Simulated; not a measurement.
# Zn8Ce4, r2SCAN +U: a self-consistent calculation at fixed positions

Program: an electronic-structure code (development build), plane waves with its own PAW datasets. The cell matches entry 1524249 of the Crystallography Open Database, at 0.980 times its volume per atom.

## Input

Lengths are in Å, energies in eV and positions fractional. Keys for the starting density, mixing and convergence are left out.

```yaml
crystal:
  lattice:
    - [-2.30388881, 3.75058597, 3.72972731]
    - [2.30388881, -3.75058597, 3.72972731]
    - [4.60777763, 7.50117194, -7.45945462]
  atoms:
    - { symbol: Zn, position: [0.218, 0.16, 0.029] }
    - { symbol: Zn, position: [0.218, 0.16, 0.529] }
    - { symbol: Zn, position: [0.602, 0.16, 0.221] }
    - { symbol: Zn, position: [0.602, 0.16, 0.721] }
    - { symbol: Zn, position: [0.782, 0.84, 0.471] }
    - { symbol: Zn, position: [0.782, 0.84, 0.971] }
    - { symbol: Zn, position: [0.398, 0.84, 0.279] }
    - { symbol: Zn, position: [0.398, 0.84, 0.779] }
    - { symbol: Ce, position: [0.786, 0.536, 0.125], spin: 1.0 }
    - { symbol: Ce, position: [0.786, 0.536, 0.625], spin: 1.0 }
    - { symbol: Ce, position: [0.214, 0.464, 0.375], spin: 1.0 }
    - { symbol: Ce, position: [0.214, 0.464, 0.875], spin: 1.0 }
kpoints:
  mp_grid: { grid: [4, 5, 3], shift: [0.5, 0.5, 0.5] }
magnetization:
  spin_polarized: true
scf:
  occupations: { method: cold, width: 0.1875 }
hamiltonian:
  pseudopotentials: { kind: paw }
  xc: r2scan
  hubbard: { projectors: atomic, sites: [{ species: Ce, l: f, u_eff: 4.45 }] }
basis:
  ecutwfc: 500
```

## Result

- Free energy: -52966.7080 eV per cell, -4413.8923 eV per atom (its zero depends on the PAW datasets)
- Energy extrapolated to zero smearing: -52966.7089 eV per cell
- Valence electrons: 144
- k-points at the start of the run: 30 (the crystal's symmetry wasn't imposed)
- Spin: collinear
- Total spin moment of the cell: about 5.6 μB

Electrons near each atom are the smooth valence density's integral over a sphere (radii in Å: Zn 1.40, Ce 1.40). The spheres may overlap, only waves up to 11 Å⁻¹ are summed, and the values aren't ionic charges. The spin moments are the program's own, from other spheres that don't overlap.

| Atom | Electrons | Spin moment, μB |
|---|---|---|
| Zn 1 | 11.34 | 0.01 |
| Zn 2 | 11.34 | 0.01 |
| Zn 3 | 11.34 | 0.01 |
| Zn 4 | 11.34 | 0.01 |
| Zn 5 | 11.34 | 0.01 |
| Zn 6 | 11.34 | 0.01 |
| Zn 7 | 11.34 | 0.02 |
| Zn 8 | 11.34 | 0.02 |
| Ce 9 | 9.30 | 1.09 |
| Ce 10 | 9.30 | 1.09 |
| Ce 11 | 9.30 | 1.09 |
| Ce 12 | 9.30 | 1.09 |

Long-wave Fourier components of the smooth valence density, as its integral over the cell times exp(-iG·r), in electrons:

| h k l | d, Å | Re | Im |
|---|---|---|---|
| 0 1 -2 | 5.289 | 18.0 | 0.00 |
| 1 0 0 | 5.289 | -18.0 | 0.00 |
| 0 1 0 | 3.920 | 15.7 | 0.00 |
| 1 0 -2 | 3.920 | 15.7 | 0.00 |
| 1 -1 2 | 3.751 | 31.7 | 0.01 |
| 1 1 -2 | 3.730 | -9.62 | 0.00 |
| 1 0 2 | 2.710 | 40.0 | -0.01 |
| 0 1 -4 | 2.710 | 40.0 | 0.00 |
| 1 -2 2 | 2.710 | 39.9 | -0.01 |
| 2 -1 0 | 2.710 | 40.0 | -0.01 |
| 1 1 0 | 2.704 | -27.0 | -0.01 |
| 1 1 -4 | 2.704 | 27.0 | -0.01 |
| 0 2 -2 | 2.704 | 27.0 | -0.01 |
| 2 0 -2 | 2.704 | -27.0 | -0.01 |

This state isn't known to be the ground state. An open f shell has many self-consistent states, and a run often ends in a higher one.
